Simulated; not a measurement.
# N2Ba4H2, r2SCAN with spin-orbit coupling: a self-consistent calculation at fixed positions

Program: an electronic-structure code (development build), plane waves with its own PAW datasets. The cell is strained, with displaced atoms. It was generated, and needn't be a real material.

## Input

Lengths are in Å, energies in eV and positions fractional. Keys for the starting density, mixing and convergence are left out.

```yaml
crystal:
  lattice:
    - [5.892473, 3.403178, -0.106495]
    - [-2.019766, 3.499495, -0.032645]
    - [1.901506, 1.034266, 6.799352]
  atoms:
    - { symbol: "N", position: [0.006798, 0.570544, 0.489458] }
    - { symbol: "N", position: [0.520027, 0.046595, 0.467033] }
    - { symbol: Ba, position: [0.218066, 0.524658, 0.749565] }
    - { symbol: Ba, position: [0.687515, 0.046054, 0.731994] }
    - { symbol: Ba, position: [0.263273, 0.033419, 0.275691] }
    - { symbol: Ba, position: [0.749385, 0.523499, 0.265391] }
    - { symbol: H, position: [0.025794, 0.991554, 0.991795] }
    - { symbol: H, position: [0.521771, 0.500209, 0.013619] }
kpoints:
  mp_grid: { grid: [3, 5, 3], shift: [0.0, 0.5, 0.0] }
magnetization:
  noncollinear: true
  spin_orbit: true
scf:
  occupations: { method: fermi_dirac, width: 0.0474 }
hamiltonian:
  pseudopotentials: { kind: paw_fr }
  xc: r2scan
basis:
  ecutwfc: 500
```

## Result

- Free energy: -24610.1924 eV per cell, -3076.2740 eV per atom (its zero depends on the PAW datasets)
- Energy extrapolated to zero smearing: -24610.1924 eV per cell
- Valence electrons: 52
- k-points at the start of the run: 23
- Spin: spinor wavefunctions, with every site's spin moment under 0.01 μB

Electrons near each atom are the smooth valence density's integral over a sphere (radii in Å: N 1.02, Ba 1.40, H 0.66). The spheres may overlap, only waves up to 11 Å⁻¹ are summed, and the values aren't ionic charges.

| Atom | Electrons |
|---|---|
| N 1 | 4.61 |
| N 2 | 4.73 |
| Ba 3 | 7.40 |
| Ba 4 | 7.44 |
| Ba 5 | 7.45 |
| Ba 6 | 7.44 |
| H 7 | 0.63 |
| H 8 | 0.64 |

Long-wave Fourier components of the smooth valence density, as its integral over the cell times exp(-iG·r), in electrons:

| h k l | d, Å | Re | Im |
|---|---|---|---|
| 0 0 1 | 6.832 | -10.8 | -1.38 |
| 1 0 0 | 6.516 | -2.00 | 0.01 |
| 1 0 1 | 5.588 | 0.85 | -0.51 |
| 1 0 -1 | 4.155 | -0.32 | -0.82 |
| 0 1 0 | 4.040 | 0.08 | -0.36 |
| 0 1 -1 | 3.502 | -1.09 | 0.19 |
| 1 0 2 | 3.464 | 2.65 | -0.17 |
| 0 1 1 | 3.453 | -0.71 | -0.81 |
| 1 1 0 | 3.442 | -7.87 | 3.51 |
| 1 -1 0 | 3.426 | -8.78 | -3.71 |
| 0 0 2 | 3.416 | -7.24 | 3.23 |
| 2 0 1 | 3.339 | 0.34 | 1.35 |
| 1 -1 1 | 3.288 | -5.86 | -1.56 |
| 1 1 1 | 3.260 | -6.31 | -0.96 |

This state isn't known to be the ground state.
